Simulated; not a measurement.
# Cu4Cl4O2, PBE: a self-consistent calculation at fixed positions

Program: an electronic-structure code (development build), plane waves with its own PAW datasets. The cell is disordered. It was generated, and needn't be a real material.

## Input

Lengths are in Å, energies in eV and positions fractional. Keys for the starting density, mixing and convergence are left out.

```yaml
crystal:
  lattice:
    - [4.318571, -0.951475, 0.07322]
    - [0.263392, 6.37998, 0.600545]
    - [0.157773, -0.438789, 7.047078]
  atoms:
    - { symbol: Cu, position: [0.151324, 0.615973, 0.600625] }
    - { symbol: Cu, position: [0.584329, 0.368408, 0.431182] }
    - { symbol: Cu, position: [0.263615, 0.934268, 0.973397] }
    - { symbol: Cu, position: [0.849156, 0.187062, 0.771238] }
    - { symbol: Cl, position: [0.382791, 0.379724, 0.951041] }
    - { symbol: Cl, position: [0.712616, 0.733941, 0.835139] }
    - { symbol: Cl, position: [0.224068, 0.977526, 0.365731] }
    - { symbol: Cl, position: [0.908364, 0.191987, 0.160967] }
    - { symbol: O, position: [0.626911, 0.905914, 0.547375] }
    - { symbol: O, position: [0.760027, 0.75283, 0.309289] }
kpoints:
  mp_grid: { grid: [4, 3, 3], shift: [0.0, 0.0, 0.5] }
magnetization:
  spin_polarized: false
scf:
  occupations: { method: fermi_dirac }
  lower_state_search: "off"
hamiltonian:
  pseudopotentials: { kind: paw }
  xc: pbe
basis:
  ecutwfc: 420
```

## Result

- Free energy: -31940.7963 eV per cell, -3194.0796 eV per atom (its zero depends on the PAW datasets)
- Energy extrapolated to zero smearing: -31940.6827 eV per cell
- Valence electrons: 116
- k-points at the start of the run: 19
- Spin: not polarised

Electrons near each atom are the smooth valence density's integral over a sphere (radii in Å: Cu 1.40, Cl 1.28, O 0.95). The spheres may overlap, only waves up to 11 Å⁻¹ are summed, and the values aren't ionic charges.

| Atom | Electrons |
|---|---|
| Cu 1 | 17.88 |
| Cu 2 | 17.85 |
| Cu 3 | 17.88 |
| Cu 4 | 17.91 |
| Cl 5 | 6.09 |
| Cl 6 | 6.07 |
| Cl 7 | 5.98 |
| Cl 8 | 6.10 |
| O 9 | 5.24 |
| O 10 | 5.22 |

Long-wave Fourier components of the smooth valence density, as its integral over the cell times exp(-iG·r), in electrons:

| h k l | d, Å | Re | Im |
|---|---|---|---|
| 0 0 1 | 7.047 | -9.98 | 17.4 |
| 0 1 0 | 6.312 | 5.64 | -4.62 |
| 0 1 1 | 4.803 | 25.4 | -1.52 |
| 0 1 -1 | 4.606 | 26.1 | -2.34 |
| 1 0 0 | 4.349 | 0.40 | 0.18 |
| 1 -1 0 | 3.914 | -15.8 | -7.36 |
| 1 0 1 | 3.801 | 6.22 | 0.88 |
| 1 0 -1 | 3.608 | 5.28 | -25.3 |
| 0 0 2 | 3.523 | 13.9 | 13.1 |
| 1 -1 1 | 3.461 | -15.1 | -18.6 |
| 1 -1 -1 | 3.384 | 25.7 | 18.5 |
| 1 1 0 | 3.321 | 27.5 | -0.37 |
| 0 2 0 | 3.156 | -5.32 | 6.16 |
| 0 1 2 | 3.133 | 9.88 | 18.4 |

This state isn't known to be the ground state.
